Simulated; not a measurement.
# Te2OsSc6, PBE: a self-consistent calculation at fixed positions

Program: an electronic-structure code (development build), plane waves with its own PAW datasets. The cell is strained, with displaced atoms. It was generated, and needn't be a real material.

## Input

Lengths are in Å, energies in eV and positions fractional. Keys for the starting density, mixing and convergence are left out.

```yaml
crystal:
  lattice:
    - [7.730289, 0.035737, 0.008635]
    - [-3.834195, 6.579174, -0.015023]
    - [0.004375, -0.006263, 3.934715]
  atoms:
    - { symbol: Te, position: [0.315747, 0.670218, 0.063462] }
    - { symbol: Te, position: [0.656439, 0.33742, 0.007211] }
    - { symbol: Os, position: [0.015612, 0.996732, 0.497518] }
    - { symbol: Sc, position: [0.615296, 0.022049, 0.442684] }
    - { symbol: Sc, position: [0.41062, 0.390246, 0.485479] }
    - { symbol: Sc, position: [0.019709, 0.610115, 0.539521] }
    - { symbol: Sc, position: [0.252487, 0.992084, 0.029287] }
    - { symbol: Sc, position: [0.761664, 0.740517, 0.018204] }
    - { symbol: Sc, position: [0.993403, 0.224881, 0.988801] }
kpoints:
  mp_grid: { grid: [3, 3, 5], shift: [0.0, 0.0, 0.5] }
magnetization:
  spin_polarized: false
scf:
  occupations: { method: fermi_dirac }
hamiltonian:
  pseudopotentials: { kind: paw }
  xc: pbe
basis:
  ecutwfc: 420
```

## Result

- Free energy: -38164.7943 eV per cell, -4240.5327 eV per atom (its zero depends on the PAW datasets)
- Energy extrapolated to zero smearing: -38164.6413 eV per cell
- Valence electrons: 114
- k-points at the start of the run: 23
- Spin: not polarised

Electrons near each atom are the smooth valence density's integral over a sphere (radii in Å: Te 1.40, Os 1.40, Sc 1.40). The spheres may overlap, only waves up to 11 Å⁻¹ are summed, and the values aren't ionic charges.

| Atom | Electrons |
|---|---|
| Te 1 | 14.31 |
| Te 2 | 14.34 |
| Os 3 | 14.86 |
| Sc 4 | 9.51 |
| Sc 5 | 9.52 |
| Sc 6 | 9.55 |
| Sc 7 | 9.78 |
| Sc 8 | 9.63 |
| Sc 9 | 9.65 |

Long-wave Fourier components of the smooth valence density, as its integral over the cell times exp(-iG·r), in electrons:

| h k l | d, Å | Re | Im |
|---|---|---|---|
| 1 0 0 | 6.697 | 5.15 | -2.16 |
| 1 -1 0 | 6.643 | 3.13 | -5.75 |
| 0 1 0 | 6.597 | 5.45 | -0.09 |
| 0 0 1 | 3.935 | 11.0 | -8.51 |
| 2 -1 0 | 3.865 | 15.9 | 3.97 |
| 1 1 0 | 3.838 | 20.1 | 4.12 |
| 1 -2 0 | 3.807 | 14.0 | 4.57 |
| 1 0 1 | 3.393 | -10.7 | 7.68 |
| 1 0 -1 | 3.392 | -6.06 | -4.86 |
| 1 -1 1 | 3.391 | -5.78 | 1.26 |
| 0 1 -1 | 3.384 | -11.2 | 3.17 |
| 1 -1 -1 | 3.380 | -11.9 | -2.38 |
| 0 1 1 | 3.374 | -5.91 | -1.64 |
| 2 0 0 | 3.348 | 2.49 | -4.46 |

This state isn't known to be the ground state.
